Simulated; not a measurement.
# Tl3AsS3, HSE06: a self-consistent calculation at fixed positions

Program: an electronic-structure code (development build), plane waves with its own PAW datasets. The cell is strained, with displaced atoms. It was generated, and needn't be a real material.

## Input

Lengths are in Å, energies in eV and positions fractional. Keys for the starting density, mixing and convergence are left out.

```yaml
crystal:
  lattice:
    - [6.138968, 0.001491, -0.040312]
    - [-1.677299, 5.853251, 0.022155]
    - [-1.715198, -2.193287, 5.422561]
  atoms:
    - { symbol: Tl, position: [0.982321, 0.996, 0.602633] }
    - { symbol: Tl, position: [0.634852, 0.013178, 0.023791] }
    - { symbol: Tl, position: [0.985464, 0.597801, 0.973958] }
    - { symbol: As, position: [0.456361, 0.438689, 0.452351] }
    - { symbol: S, position: [0.396089, 0.438941, 0.04614] }
    - { symbol: S, position: [0.04522, 0.437618, 0.434573] }
    - { symbol: S, position: [0.454997, 0.099819, 0.463525] }
kpoints:
  mp_grid: { grid: [2, 2, 2], shift: [0, 0, 0] }
magnetization:
  spin_polarized: false
scf:
  occupations: { method: fermi_dirac }
hamiltonian:
  pseudopotentials: { kind: paw }
  xc: hse06
basis:
  ecutwfc: 420
```

## Result

The hybrid ran on the mesh above. Its free energy and density were then corrected to a 4×4×4 mesh, by adding the change that a PBE run showed between the two meshes.

- Free energy: -41909.4822 eV per cell, -5987.0689 eV per atom (its zero depends on the PAW datasets)
- Valence electrons: 72
- k-points at the start of the run: 8
- Spin: not polarised

Electrons near each atom are the smooth valence density's integral over a sphere (radii in Å: Tl 1.40, As 1.40, S 1.32). The spheres may overlap, only waves up to 11 Å⁻¹ are summed, and the values aren't ionic charges.

| Atom | Electrons |
|---|---|
| Tl 1 | 11.15 |
| Tl 2 | 11.15 |
| Tl 3 | 11.15 |
| As 4 | 14.10 |
| S 5 | 5.22 |
| S 6 | 5.20 |
| S 7 | 5.43 |

Long-wave Fourier components of the smooth valence density, as its integral over the cell times exp(-iG·r), in electrons:

| h k l | d, Å | Re | Im |
|---|---|---|---|
| 1 0 0 | 5.438 | -2.41 | 0.88 |
| 0 1 0 | 5.429 | -4.75 | -5.76 |
| 0 0 1 | 5.415 | -4.55 | -1.71 |
| 1 0 -1 | 4.908 | 5.94 | -1.96 |
| 1 -1 0 | 4.882 | 5.71 | 0.37 |
| 0 1 -1 | 4.845 | 5.59 | 3.00 |
| 1 -1 -1 | 3.649 | -22.9 | 0.29 |
| 1 1 -1 | 3.632 | -21.4 | 1.81 |
| 1 -1 1 | 3.603 | -19.8 | 4.69 |
| 0 1 1 | 3.271 | -1.24 | 15.5 |
| 1 1 0 | 3.270 | 0.29 | 20.4 |
| 1 0 1 | 3.256 | 2.19 | 17.6 |
| 2 0 -1 | 2.929 | -10.9 | -10.4 |
| 1 0 -2 | 2.918 | -9.53 | 7.50 |

This state isn't known to be the ground state.
